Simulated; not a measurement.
# N2La2S, PBE: a self-consistent calculation at fixed positions

Program: an electronic-structure code (development build), plane waves with its own PAW datasets. The cell is a known structure type with other elements put in, then strained and with its atoms displaced. It was generated, and needn't be a real material.

## Input

Lengths are in Å, energies in eV and positions fractional. Keys for the starting density, mixing and convergence are left out.

```yaml
crystal:
  lattice:
    - [4.129065, 0.000667, -0.022138]
    - [-2.063955, 3.623186, 0.012084]
    - [-0.03794, 0.002009, 7.03868]
  atoms:
    - { symbol: "N", position: [0.681659, 0.368749, 0.63736] }
    - { symbol: "N", position: [0.336687, 0.665352, 0.360794] }
    - { symbol: La, position: [0.646792, 0.343244, 0.283468] }
    - { symbol: La, position: [0.276886, 0.660862, 0.713316] }
    - { symbol: S, position: [0.021108, 0.022721, 0.00734] }
kpoints:
  mp_grid: { grid: [5, 5, 3], shift: [0.0, 0.0, 0.0] }
magnetization:
  spin_polarized: false
scf:
  occupations: { method: fermi_dirac }
  lower_state_search: "off"
hamiltonian:
  pseudopotentials: { kind: paw }
  xc: pbe
basis:
  ecutwfc: 420
```

## Result

- Free energy: -14175.3514 eV per cell, -2835.0703 eV per atom (its zero depends on the PAW datasets)
- Energy extrapolated to zero smearing: -14175.2509 eV per cell
- Valence electrons: 38
- k-points at the start of the run: 38
- Spin: not polarised

Electrons near each atom are the smooth valence density's integral over a sphere (radii in Å: N 1.02, La 1.40, S 1.32). The spheres may overlap, only waves up to 11 Å⁻¹ are summed, and the values aren't ionic charges.

| Atom | Electrons |
|---|---|
| N 1 | 4.71 |
| N 2 | 4.66 |
| La 3 | 8.30 |
| La 4 | 8.34 |
| S 5 | 5.26 |

Long-wave Fourier components of the smooth valence density, as its integral over the cell times exp(-iG·r), in electrons:

| h k l | d, Å | Re | Im |
|---|---|---|---|
| 0 0 1 | 7.038 | -4.77 | -0.32 |
| 0 1 0 | 3.623 | -7.06 | 0.08 |
| 1 0 0 | 3.588 | -4.36 | -1.22 |
| 1 -1 0 | 3.587 | -5.63 | -1.60 |
| 0 0 2 | 3.519 | -7.21 | -0.51 |
| 0 1 1 | 3.222 | 3.90 | -1.30 |
| 0 1 -1 | 3.221 | 9.90 | -0.29 |
| 1 -1 -1 | 3.208 | 8.16 | 2.06 |
| 1 0 -1 | 3.208 | 3.04 | -2.39 |
| 1 0 1 | 3.185 | 8.68 | 1.75 |
| 1 -1 1 | 3.183 | 4.08 | -1.33 |
| 0 1 2 | 2.525 | 2.70 | -0.01 |
| 1 -1 -2 | 2.524 | 8.17 | 0.58 |
| 1 0 -2 | 2.524 | 1.48 | 1.18 |

This state isn't known to be the ground state.
